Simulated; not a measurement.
# AsLiS4Zn, r2SCAN: a self-consistent calculation at fixed positions

Program: an electronic-structure code (development build), plane waves with its own PAW datasets. The cell is a known structure type with other elements put in, then strained and with its atoms displaced. It was generated, and needn't be a real material.

## Input

Lengths are in Å, energies in eV and positions fractional. Keys for the starting density, mixing and convergence are left out.

```yaml
crystal:
  lattice:
    - [0.056964, 5.876991, 0.105956]
    - [5.896887, 0.056964, -0.002609]
    - [2.978952, 2.884676, -4.520187]
  atoms:
    - { symbol: As, position: [0.820889, 0.282252, 0.435528] }
    - { symbol: Li, position: [0.492807, 0.544798, 0.007325] }
    - { symbol: S, position: [0.364505, 0.880918, 0.752366] }
    - { symbol: S, position: [0.092078, 0.148924, 0.285381] }
    - { symbol: S, position: [0.890755, 0.400356, 0.689381] }
    - { symbol: S, position: [0.660561, 0.562029, 0.297459] }
    - { symbol: Zn, position: [0.974236, 0.985893, 0.045571] }
kpoints:
  mp_grid: { grid: [4, 4, 4], shift: [0.5, 0.5, 0.5] }
magnetization:
  spin_polarized: false
scf:
  occupations: { method: fermi_dirac, width: 0.0512 }
  lower_state_search: "off"
hamiltonian:
  pseudopotentials: { kind: paw }
  xc: r2scan
basis:
  ecutwfc: 500
```

## Result

- Free energy: -12019.3254 eV per cell, -1717.0465 eV per atom (its zero depends on the PAW datasets)
- Energy extrapolated to zero smearing: -12019.3254 eV per cell
- Valence electrons: 54
- k-points at the start of the run: 32
- Spin: not polarised

Electrons near each atom are the smooth valence density's integral over a sphere (radii in Å: As 1.40, Li 1.40, S 1.32, Zn 1.40). The spheres may overlap, only waves up to 11 Å⁻¹ are summed, and the values aren't ionic charges.

| Atom | Electrons |
|---|---|
| As 1 | 15.33 |
| Li 2 | 2.86 |
| S 3 | 5.21 |
| S 4 | 5.93 |
| S 5 | 5.36 |
| S 6 | 5.76 |
| Zn 7 | 11.09 |

Long-wave Fourier components of the smooth valence density, as its integral over the cell times exp(-iG·r), in electrons:

| h k l | d, Å | Re | Im |
|---|---|---|---|
| 1 0 0 | 5.024 | 15.0 | 13.6 |
| 0 1 1 | 4.958 | 4.84 | 13.6 |
| 0 1 0 | 4.951 | 3.59 | -12.1 |
| 1 0 1 | 4.862 | 7.82 | -16.4 |
| 0 0 1 | 4.570 | -3.11 | -7.47 |
| 1 1 1 | 4.202 | 0.54 | 3.58 |
| 1 -1 0 | 4.121 | -0.74 | 2.67 |
| 1 1 0 | 3.132 | 18.4 | -15.7 |
| 1 -1 -1 | 3.101 | 17.7 | 7.89 |
| 1 1 2 | 3.056 | 20.5 | 8.39 |
| 1 -1 1 | 3.021 | 19.4 | -8.90 |
| 0 2 1 | 2.948 | 10.0 | -1.86 |
| 2 0 1 | 2.937 | 9.47 | -3.73 |
| 1 0 -1 | 2.745 | -3.41 | -2.93 |

This state isn't known to be the ground state.
